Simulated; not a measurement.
# Ge12La4Co4, PBE: a self-consistent calculation at fixed positions

Program: an electronic-structure code (development build), plane waves with its own PAW datasets. The cell is a slab in vacuum. It was generated, and needn't be a real material.

## Input

Lengths are in Å, energies in eV and positions fractional. Keys for the starting density, mixing and convergence are left out.

```yaml
crystal:
  lattice:
    - [5.706133, 0.0, 0.0]
    - [2.665959, 5.121624, 0.0]
    - [0.0, 0.0, 21.855075]
  atoms:
    - { symbol: Ge, position: [0.86666, 0.57047, 0.098736] }
    - { symbol: Ge, position: [0.368283, 0.094483, 0.246874] }
    - { symbol: Ge, position: [0.85485, 0.598146, 0.375029] }
    - { symbol: Ge, position: [0.317227, 0.150402, 0.511215] }
    - { symbol: La, position: [0.261027, 0.031403, 0.1079] }
    - { symbol: La, position: [0.770465, 0.577087, 0.251709] }
    - { symbol: La, position: [0.253541, 0.03621, 0.381323] }
    - { symbol: La, position: [0.774614, 0.566529, 0.518443] }
    - { symbol: Ge, position: [0.72234, 0.052098, 0.033828] }
    - { symbol: Ge, position: [0.269554, 0.556338, 0.169855] }
    - { symbol: Ge, position: [0.792664, 0.002783, 0.314463] }
    - { symbol: Ge, position: [0.185939, 0.563224, 0.455414] }
    - { symbol: Ge, position: [0.297846, 0.526562, 0.032993] }
    - { symbol: Ge, position: [0.753732, 0.040241, 0.167004] }
    - { symbol: Ge, position: [0.251627, 0.547857, 0.317731] }
    - { symbol: Ge, position: [0.771228, 0.998853, 0.448795] }
    - { symbol: Co, position: [0.650983, 0.37298, 0.109293] }
    - { symbol: Co, position: [0.09362, 0.888832, 0.244123] }
    - { symbol: Co, position: [0.613083, 0.412345, 0.387939] }
    - { symbol: Co, position: [0.097967, 0.896769, 0.520514] }
kpoints:
  mp_grid: { grid: [4, 4, 1], shift: [0.0, 0.5, 0.0] }
magnetization:
  spin_polarized: false
scf:
  occupations: { method: fermi_dirac }
  lower_state_search: "off"
hamiltonian:
  pseudopotentials: { kind: paw }
  xc: pbe
basis:
  ecutwfc: 420
```

## Result

- Free energy: -97048.1583 eV per cell, -4852.4079 eV per atom (its zero depends on the PAW datasets)
- Energy extrapolated to zero smearing: -97047.9833 eV per cell
- Valence electrons: 280
- k-points at the start of the run: 8
- Spin: not polarised

Electrons near each atom are the smooth valence density's integral over a sphere (radii in Å: Ge 1.40, La 1.40, Co 1.39). The spheres may overlap, only waves up to 11 Å⁻¹ are summed, and the values aren't ionic charges.

| Atom | Electrons |
|---|---|
| Ge 1 | 13.30 |
| Ge 2 | 13.11 |
| Ge 3 | 13.62 |
| Ge 4 | 13.06 |
| La 5 | 8.32 |
| La 6 | 8.37 |
| La 7 | 8.34 |
| La 8 | 8.31 |
| Ge 9 | 12.77 |
| Ge 10 | 13.07 |
| Ge 11 | 13.33 |
| Ge 12 | 13.37 |
| Ge 13 | 12.76 |
| Ge 14 | 13.24 |
| Ge 15 | 13.19 |
| Ge 16 | 13.20 |
| Co 17 | 17.51 |
| Co 18 | 17.18 |
| Co 19 | 16.99 |
| Co 20 | 16.71 |

Long-wave Fourier components of the smooth valence density, as the integral over the cell of the density times exp(-iG·r), in electrons:

| h k l | d, Å | Re | Im |
|---|---|---|---|
| 0 0 1 | 21.855 | -35.3 | -154 |
| 0 0 2 | 10.928 | 27.1 | -7.69 |
| 0 0 3 | 7.285 | -27.1 | -41.4 |
| 0 0 4 | 5.464 | 13.6 | -20.0 |
| 0 1 0 | 5.122 | -0.83 | 6.43 |
| 1 0 0 | 5.061 | 11.0 | 4.30 |
| 0 1 1 | 4.987 | -8.00 | -8.48 |
| 0 1 -1 | 4.987 | -17.0 | -16.0 |
| 1 0 1 | 4.931 | -10.1 | 11.7 |
| 1 0 -1 | 4.931 | -26.7 | 17.4 |
| 1 1 0 | 4.907 | 26.7 | 49.2 |
| 1 1 1 | 4.788 | 35.1 | -9.56 |
| 1 1 -1 | 4.788 | -21.0 | 24.0 |
| 0 1 2 | 4.638 | -16.7 | -11.9 |

This state isn't known to be the ground state. Spin polarisation was switched off, and a magnetic state may lie much lower.
